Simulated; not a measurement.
# SiRb, a composed functional: a self-consistent calculation at fixed positions

Program: an electronic-structure code (development build), plane waves with its own PAW datasets. The cell is a known structure type with other elements put in, at an estimated volume. It was generated, and needn't be a real material.

## Input

Lengths are in Å, energies in eV and positions fractional. Keys for the starting density, mixing and convergence are left out.

```yaml
crystal:
  lattice:
    - [0.0, 3.126956, 3.126956]
    - [3.126956, 0.0, 3.126956]
    - [3.126956, 3.126956, 0.0]
  atoms:
    - { symbol: Si, position: [0.0, 0.0, 0.0] }
    - { symbol: Rb, position: [0.5, 0.5, 0.5] }
kpoints:
  mp_grid: { grid: [5, 5, 5], shift: [0.0, 0.0, 0.0] }
magnetization:
  spin_polarized: false
scf:
  occupations: { method: fermi_dirac }
  lower_state_search: "off"
hamiltonian:
  pseudopotentials: { kind: paw }
  xc: { exchange: r2scan, correlation: pbe }
basis:
  ecutwfc: 500
```

## Result

- Free energy: -3913.2195 eV per cell, -1956.6097 eV per atom (its zero depends on the PAW datasets)
- Energy extrapolated to zero smearing: -3913.1395 eV per cell
- Valence electrons: 13
- k-points at the start of the run: 10
- Spin: not polarised

Electrons near each atom are the smooth valence density's integral over a sphere (radii in Å: Si 1.40, Rb 1.40). The spheres may overlap, only waves up to 11 Å⁻¹ are summed, and the values aren't ionic charges.

| Atom | Electrons |
|---|---|
| Si 1 | 2.86 |
| Rb 2 | 7.58 |

Long-wave Fourier components of the smooth valence density, as its integral over the cell times exp(-iG·r), in electrons:

| h k l | d, Å | Re | Im |
|---|---|---|---|
| 0 0 1 | 3.611 | -3.52 | 0.00 |
| 0 1 0 | 3.611 | -3.52 | 0.00 |
| 1 0 0 | 3.611 | -3.52 | 0.00 |
| 1 1 1 | 3.611 | -3.52 | 0.00 |
| 0 1 1 | 3.127 | 5.49 | 0.00 |
| 1 0 1 | 3.127 | 5.49 | 0.00 |
| 1 1 0 | 3.127 | 5.49 | 0.00 |
| 1 2 1 | 2.211 | 2.63 | 0.00 |
| 2 1 1 | 2.211 | 2.63 | 0.00 |
| 0 1 -1 | 2.211 | 2.63 | 0.00 |
| 1 0 -1 | 2.211 | 2.63 | 0.00 |
| 1 1 2 | 2.211 | 2.63 | 0.00 |
| 1 -1 0 | 2.211 | 2.63 | 0.00 |
| 1 1 -1 | 1.886 | -1.58 | 0.00 |

This state isn't known to be the ground state.
